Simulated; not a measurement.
# S2KCrSe, B3LYP5: a self-consistent calculation at fixed positions

Program: an electronic-structure code (development build), plane waves with its own PAW datasets. The cell is a crystal's, with a point defect. It was generated, and needn't be a real material.

## Input

Lengths are in Å, energies in eV and positions fractional. Keys for the starting density, mixing and convergence are left out.

```yaml
crystal:
  lattice:
    - [3.999896, -0.076035, -0.077091]
    - [-2.065796, 3.487151, 0.107968]
    - [-0.106392, -2.143141, 7.628749]
  atoms:
    - { symbol: S, position: [0.315107, 0.601707, 0.83416] }
    - { symbol: S, position: [0.727133, 0.512008, 0.167038] }
    - { symbol: K, position: [0.499933, 0.004591, 0.501754] }
    - { symbol: Cr, position: [0.976266, 0.005416, 0.011018] }
    - { symbol: Se, position: [0.261002, 0.666322, 0.149156] }
kpoints:
  mp_grid: { grid: [3, 3, 1], shift: [0, 0, 0] }
magnetization:
  spin_polarized: false
scf:
  occupations: { method: fermi_dirac }
hamiltonian:
  pseudopotentials: { kind: paw }
  xc: b3lyp5
basis:
  ecutwfc: 420
```

## Result

The hybrid ran on the mesh above. Its free energy and density were then corrected to a 5×5×3 mesh, by adding the change that a BLYP run showed between the two meshes.

- Free energy: -12203.9489 eV per cell, -2440.7898 eV per atom (its zero depends on the PAW datasets)
- Valence electrons: 51
- k-points at the start of the run: 5
- Spin: not polarised

Electrons near each atom are the smooth valence density's integral over a sphere (radii in Å: S 1.32, K 1.40, Cr 1.40, Se 1.40). The spheres may overlap, only waves up to 11 Å⁻¹ are summed, and the values aren't ionic charges.

| Atom | Electrons |
|---|---|
| S 1 | 5.36 |
| S 2 | 6.11 |
| K 3 | 7.88 |
| Cr 4 | 13.52 |
| Se 5 | 16.05 |

Long-wave Fourier components of the smooth valence density, as its integral over the cell times exp(-iG·r), in electrons:

| h k l | d, Å | Re | Im |
|---|---|---|---|
| 0 0 1 | 7.666 | 19.2 | -12.7 |
| 0 0 2 | 3.833 | 9.00 | -13.4 |
| 1 -1 0 | 3.501 | -5.43 | 8.41 |
| 0 1 -1 | 3.388 | -8.50 | 2.28 |
| 1 0 0 | 3.360 | 1.85 | -9.94 |
| 0 1 0 | 3.337 | 4.16 | 11.7 |
| 1 -1 1 | 3.311 | 9.78 | 11.6 |
| 1 0 -1 | 3.274 | 18.0 | -4.40 |
| 1 -1 -1 | 3.071 | 8.73 | -0.02 |
| 1 0 1 | 2.912 | 8.62 | -5.53 |
| 0 1 -2 | 2.905 | 10.3 | -8.18 |
| 0 1 1 | 2.811 | 5.32 | 9.89 |
| 1 0 -2 | 2.752 | 10.7 | 5.34 |
| 1 -1 2 | 2.723 | 8.53 | 5.80 |

This state isn't known to be the ground state.
